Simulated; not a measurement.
# As2WZn2, r2SCAN: a self-consistent calculation at fixed positions

Program: an electronic-structure code (development build), plane waves with its own PAW datasets. The cell is a known structure type with other elements put in, then strained and with its atoms displaced. It was generated, and needn't be a real material.

## Input

Lengths are in Å, energies in eV and positions fractional. Keys for the starting density, mixing and convergence are left out.

```yaml
crystal:
  lattice:
    - [3.971318, -0.003282, -0.033484]
    - [-1.988501, 3.455749, 0.017508]
    - [-0.056397, 0.001489, 6.707585]
  atoms:
    - { symbol: As, position: [0.317849, 0.698727, 0.298522] }
    - { symbol: As, position: [0.749106, 0.334568, 0.749547] }
    - { symbol: W, position: [0.068206, 0.051582, 0.992677] }
    - { symbol: Zn, position: [0.386327, 0.621114, 0.601772] }
    - { symbol: Zn, position: [0.776019, 0.396217, 0.417577] }
kpoints:
  mp_grid: { grid: [5, 5, 3], shift: [0.5, 0.5, 0.5] }
magnetization:
  spin_polarized: false
scf:
  occupations: { method: fermi_dirac }
  lower_state_search: "off"
hamiltonian:
  pseudopotentials: { kind: paw }
  xc: r2scan
basis:
  ecutwfc: 500
```

## Result

- Free energy: -26771.8246 eV per cell, -5354.3649 eV per atom (its zero depends on the PAW datasets)
- Energy extrapolated to zero smearing: -26771.7579 eV per cell
- Valence electrons: 68
- k-points at the start of the run: 38
- Spin: not polarised

Electrons near each atom are the smooth valence density's integral over a sphere (radii in Å: As 1.40, W 1.40, Zn 1.40). The spheres may overlap, only waves up to 11 Å⁻¹ are summed, and the values aren't ionic charges.

| Atom | Electrons |
|---|---|
| As 1 | 14.72 |
| As 2 | 14.44 |
| W 3 | 11.98 |
| Zn 4 | 11.85 |
| Zn 5 | 12.03 |

Long-wave Fourier components of the smooth valence density, as its integral over the cell times exp(-iG·r), in electrons:

| h k l | d, Å | Re | Im |
|---|---|---|---|
| 0 0 1 | 6.707 | -10.4 | 2.30 |
| 0 1 0 | 3.454 | -14.8 | -0.98 |
| 1 -1 0 | 3.445 | -14.8 | 3.78 |
| 1 0 0 | 3.440 | -2.29 | 0.45 |
| 0 0 2 | 3.353 | -4.38 | 6.15 |
| 1 -1 -1 | 3.083 | 10.5 | -6.92 |
| 1 0 -1 | 3.079 | 23.5 | -2.96 |
| 0 1 1 | 3.071 | 31.1 | -7.56 |
| 0 1 -1 | 3.070 | 6.77 | -3.51 |
| 1 -1 1 | 3.046 | 18.3 | -2.24 |
| 1 0 1 | 3.043 | 0.49 | -3.34 |
| 1 -1 -2 | 2.421 | 7.38 | 6.94 |
| 1 0 -2 | 2.419 | 12.9 | -6.94 |
| 0 1 2 | 2.406 | 11.1 | -2.69 |

This state isn't known to be the ground state.
